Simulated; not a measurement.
# Sr4Cu4Al2, PBE: a self-consistent calculation at fixed positions

Program: an electronic-structure code (development build), plane waves with its own PAW datasets. The cell is a known structure type with other elements put in, at an estimated volume. It was generated, and needn't be a real material.

## Input

Lengths are in Å, energies in eV and positions fractional. Keys for the starting density, mixing and convergence are left out.

```yaml
crystal:
  lattice:
    - [0.0, 7.639861, 2.963152]
    - [5.106102, 0.0, 2.963152]
    - [5.106102, 0.0, -2.963152]
  atoms:
    - { symbol: Sr, position: [0.09872, 0.6416, 0.69362] }
    - { symbol: Sr, position: [0.90128, 0.4051, 0.25968] }
    - { symbol: Sr, position: [0.59872, 0.55638, 0.6084] }
    - { symbol: Sr, position: [0.40128, 0.99032, 0.8449] }
    - { symbol: Cu, position: [0.24458, 0.069, 0.25358], spin: 1.0 }
    - { symbol: Cu, position: [0.75542, 0.991, 0.68642], spin: 1.0 }
    - { symbol: Cu, position: [0.74458, 0.99642, 0.181], spin: 1.0 }
    - { symbol: Cu, position: [0.25542, 0.56358, 0.259], spin: 1.0 }
    - { symbol: Al, position: [0.0, 0.0, 0.0] }
    - { symbol: Al, position: [0.5, 0.25, 0.25] }
kpoints:
  mp_grid: { grid: [3, 4, 4], shift: [0.0, 0.0, 0.0] }
magnetization:
  spin_polarized: true
scf:
  occupations: { method: fermi_dirac }
hamiltonian:
  pseudopotentials: { kind: paw }
  xc: pbe
basis:
  ecutwfc: 420
```

## Result

- Free energy: -41753.9975 eV per cell, -4175.3997 eV per atom (its zero depends on the PAW datasets)
- Energy extrapolated to zero smearing: -41753.8894 eV per cell
- Valence electrons: 122
- k-points at the start of the run: 17
- Spin: collinear, with every site's spin moment under 0.01 μB

Electrons near each atom are the smooth valence density's integral over a sphere (radii in Å: Sr 1.40, Cu 1.40, Al 1.40). The spheres may overlap, only waves up to 11 Å⁻¹ are summed, and the values aren't ionic charges.

| Atom | Electrons |
|---|---|
| Sr 1 | 8.12 |
| Sr 2 | 8.12 |
| Sr 3 | 8.12 |
| Sr 4 | 8.12 |
| Cu 5 | 18.49 |
| Cu 6 | 18.49 |
| Cu 7 | 18.49 |
| Cu 8 | 18.49 |
| Al 9 | 2.19 |
| Al 10 | 2.19 |

Long-wave Fourier components of the smooth valence density, as its integral over the cell times exp(-iG·r), in electrons:

| h k l | d, Å | Re | Im |
|---|---|---|---|
| 0 0 1 | 4.860 | -3.51 | -25.7 |
| 0 1 0 | 4.860 | 25.7 | 3.51 |
| 1 0 -1 | 4.860 | 25.7 | 3.51 |
| 1 1 0 | 4.860 | -3.51 | 25.7 |
| 1 1 1 | 4.245 | -8.90 | 0.00 |
| 1 -1 -1 | 4.245 | -8.90 | 0.00 |
| 2 0 0 | 3.820 | -53.9 | 0.01 |
| 1 0 1 | 3.613 | -24.9 | -6.69 |
| 1 -1 0 | 3.613 | -6.69 | 24.9 |
| 2 0 -1 | 3.613 | -6.68 | -24.9 |
| 2 1 0 | 3.613 | -24.9 | 6.68 |
| 2 1 1 | 3.059 | -19.0 | 0.00 |
| 2 -1 -1 | 3.059 | 19.0 | 0.00 |
| 0 1 2 | 2.898 | -11.2 | -12.3 |

This state isn't known to be the ground state.
